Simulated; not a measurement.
# Nd2Se2, PBE +U: a self-consistent calculation at fixed positions

Program: an electronic-structure code (development build), plane waves with its own PAW datasets. The cell is a known structure type with other elements put in, at an estimated volume. It was generated, and needn't be a real material.

## Input

Lengths are in Å, energies in eV and positions fractional. Keys for the starting density, mixing and convergence are left out.

```yaml
crystal:
  lattice:
    - [6.26935356, 3.13467678, 3.13467678]
    - [3.13467678, 6.26935356, 3.13467678]
    - [3.13467678, 3.13467678, 6.26935356]
  symmetry: { detect: false, time_reversal: true }
  atoms:
    - { symbol: Nd, position: [0.0, 0.0, 0.0], spin: 4.0 }
    - { symbol: Nd, position: [0.5, 0.5, 0.5], spin: 4.0 }
    - { symbol: Se, position: [0.25, 0.25, 0.25] }
    - { symbol: Se, position: [0.75, 0.75, 0.75] }
kpoints:
  mp_grid: { grid: [5, 5, 5], shift: [0.5, 0.5, 0.5] }
magnetization:
  spin_polarized: true
scf:
  occupations: { method: fermi_dirac, width: 0.0123 }
hamiltonian:
  pseudopotentials: { kind: paw }
  xc: pbe
  hubbard:
    projectors: all-electron-ortho-atomic
    sites: [{ species: Nd, l: f, u_eff: 2.37 }]
basis:
  ecutwfc: 420
```

## Result

- Free energy: -25607.1320 eV per cell, -6401.7830 eV per atom (its zero depends on the PAW datasets)
- Energy extrapolated to zero smearing: -25607.1312 eV per cell
- Valence electrons: 60
- k-points at the start of the run: 63
- Spin: collinear
- Total spin moment of the cell: about 7.7 μB

Electrons near each atom are the smooth valence density's integral over a sphere (radii in Å: Nd 1.40, Se 1.40). The spheres may overlap, only waves up to 11 Å⁻¹ are summed, and the values aren't ionic charges. The spin moments are the program's own, from other spheres that don't overlap.

| Atom | Electrons | Spin moment, μB |
|---|---|---|
| Nd 1 | 11.61 | 3.66 |
| Nd 2 | 11.61 | 3.66 |
| Se 3 | 15.10 | -0.05 |
| Se 4 | 15.10 | -0.05 |

Long-wave Fourier components of the smooth valence density, as its integral over the cell times exp(-iG·r), in electrons:

| h k l | d, Å | Re | Im |
|---|---|---|---|
| 0 1 1 | 3.620 | -8.14 | 0.00 |
| 1 0 1 | 3.620 | -8.14 | 0.00 |
| 1 1 0 | 3.620 | -8.14 | 0.00 |
| 2 2 2 | 3.620 | -8.16 | 0.00 |
| 1 1 2 | 3.135 | 36.6 | 0.00 |
| 1 2 1 | 3.135 | 36.6 | 0.00 |
| 2 1 1 | 3.135 | 36.6 | 0.00 |
| 1 0 -1 | 2.217 | 25.5 | 0.00 |
| 0 1 -1 | 2.217 | 25.5 | 0.00 |
| 1 -1 0 | 2.217 | 25.5 | 0.00 |
| 2 3 3 | 2.217 | 25.5 | 0.00 |
| 3 2 3 | 2.217 | 25.5 | 0.00 |
| 3 3 2 | 2.217 | 25.5 | 0.00 |
| 0 0 2 | 1.890 | -8.78 | 0.00 |

This state isn't known to be the ground state. An open f shell has many self-consistent states, and a run often ends in a higher one.
